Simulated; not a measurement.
# Zn2, HSE06: a self-consistent calculation at fixed positions

Program: an electronic-structure code (development build), plane waves with its own PAW datasets. The cell is a known structure type with other elements put in, at an estimated volume. It was generated, and needn't be a real material.

## Input

Lengths are in Å, energies in eV and positions fractional. Keys for the starting density, mixing and convergence are left out.

```yaml
crystal:
  lattice:
    - [1.244098, 2.154841, 0.0]
    - [-1.244098, 2.154841, 0.0]
    - [0.0, 0.0, 4.692432]
  atoms:
    - { symbol: Zn, position: [0.33333, 0.33334, 0.25] }
    - { symbol: Zn, position: [0.66666, 0.66667, 0.75] }
kpoints:
  mp_grid: { grid: [5, 5, 2], shift: [0, 0, 0] }
magnetization:
  spin_polarized: false
scf:
  occupations: { method: fermi_dirac, width: 0.1342 }
hamiltonian:
  pseudopotentials: { kind: paw }
  xc: hse06
basis:
  ecutwfc: 420
```

## Result

The hybrid ran on the mesh above. Its free energy and density were then corrected to a 8×8×4 mesh, by adding the change that a PBE run showed between the two meshes.

- Free energy: -6637.5175 eV per cell, -3318.7588 eV per atom (its zero depends on the PAW datasets)
- Valence electrons: 24
- k-points at the start of the run: 10
- Spin: not polarised

Electrons near each atom are the smooth valence density's integral over a sphere (radii in Å: Zn 1.40). The spheres may overlap, only waves up to 11 Å⁻¹ are summed, and the values aren't ionic charges.

| Atom | Electrons |
|---|---|
| Zn 1 | 11.68 |
| Zn 2 | 11.68 |

Long-wave Fourier components of the smooth valence density, as its integral over the cell times exp(-iG·r), in electrons:

| h k l | d, Å | Re | Im |
|---|---|---|---|
| 0 0 2 | 2.346 | -14.5 | 0.00 |
| 0 1 0 | 2.155 | -6.76 | 0.00 |
| 1 0 0 | 2.155 | -6.76 | 0.00 |
| 1 1 0 | 2.155 | -6.76 | 0.00 |
| 0 1 1 | 1.958 | -10.8 | 0.00 |
| 0 1 -1 | 1.958 | 10.8 | 0.00 |
| 1 0 1 | 1.958 | -10.8 | 0.00 |
| 1 0 -1 | 1.958 | 10.8 | 0.00 |
| 1 1 1 | 1.958 | 10.8 | 0.00 |
| 1 1 -1 | 1.958 | -10.8 | 0.00 |
| 0 1 2 | 1.587 | 5.17 | 0.00 |
| 0 1 -2 | 1.587 | 5.17 | 0.00 |
| 1 0 2 | 1.587 | 5.17 | 0.00 |
| 1 0 -2 | 1.587 | 5.17 | 0.00 |

This state isn't known to be the ground state.
